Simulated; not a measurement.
# PdRb2Br6, PBE: a self-consistent calculation at fixed positions

Program: an electronic-structure code (development build), plane waves with its own PAW datasets. The cell matches entry 1010637 of the Crystallography Open Database, at 1.023 times its volume per atom.

## Input

Lengths are in Å, energies in eV and positions fractional. Keys for the starting density, mixing and convergence are left out.

```yaml
crystal:
  lattice:
    - [0.0, 5.048794, 5.048794]
    - [5.048794, 0.0, 5.048794]
    - [5.048794, 5.048794, 0.0]
  atoms:
    - { symbol: Pd, position: [0.0, 0.0, 0.0] }
    - { symbol: Rb, position: [0.25, 0.25, 0.25] }
    - { symbol: Rb, position: [0.75, 0.75, 0.75] }
    - { symbol: Br, position: [0.75, 0.25, 0.25] }
    - { symbol: Br, position: [0.25, 0.75, 0.25] }
    - { symbol: Br, position: [0.25, 0.75, 0.75] }
    - { symbol: Br, position: [0.75, 0.25, 0.75] }
    - { symbol: Br, position: [0.25, 0.25, 0.75] }
    - { symbol: Br, position: [0.75, 0.75, 0.25] }
kpoints:
  mp_grid: { grid: [3, 3, 3], shift: [0.0, 0.0, 0.0] }
magnetization:
  spin_polarized: false
scf:
  occupations: { method: fermi_dirac }
  lower_state_search: "off"
hamiltonian:
  pseudopotentials: { kind: paw }
  xc: pbe
basis:
  ecutwfc: 420
```

## Result

- Free energy: -30215.1082 eV per cell, -3357.2342 eV per atom (its zero depends on the PAW datasets)
- Energy extrapolated to zero smearing: -30215.0855 eV per cell
- Valence electrons: 78
- k-points at the start of the run: 4
- Spin: not polarised

Electrons near each atom are the smooth valence density's integral over a sphere (radii in Å: Pd 1.40, Rb 1.40, Br 1.40). The spheres may overlap, only waves up to 11 Å⁻¹ are summed, and the values aren't ionic charges.

| Atom | Electrons |
|---|---|
| Pd 1 | 17.25 |
| Rb 2 | 7.46 |
| Rb 3 | 7.46 |
| Br 4 | 6.05 |
| Br 5 | 6.05 |
| Br 6 | 6.05 |
| Br 7 | 6.05 |
| Br 8 | 6.05 |
| Br 9 | 6.05 |

Long-wave Fourier components of the smooth valence density, as its integral over the cell times exp(-iG·r), in electrons:

| h k l | d, Å | Re | Im |
|---|---|---|---|
| 0 0 1 | 5.830 | 15.8 | 0.00 |
| 0 1 0 | 5.830 | 15.8 | 0.00 |
| 1 0 0 | 5.830 | 15.8 | 0.00 |
| 1 1 1 | 5.830 | 15.8 | 0.00 |
| 0 1 1 | 5.049 | 12.2 | 0.00 |
| 1 0 1 | 5.049 | 12.2 | 0.00 |
| 1 1 0 | 5.049 | 12.2 | 0.00 |
| 0 1 -1 | 3.570 | 15.4 | 0.00 |
| 1 0 -1 | 3.570 | 15.4 | 0.00 |
| 1 1 2 | 3.570 | 15.4 | 0.00 |
| 1 -1 0 | 3.570 | 15.4 | 0.00 |
| 1 2 1 | 3.570 | 15.4 | 0.00 |
| 2 1 1 | 3.570 | 15.4 | 0.00 |
| 0 1 2 | 3.045 | 11.7 | 0.00 |

This state isn't known to be the ground state.
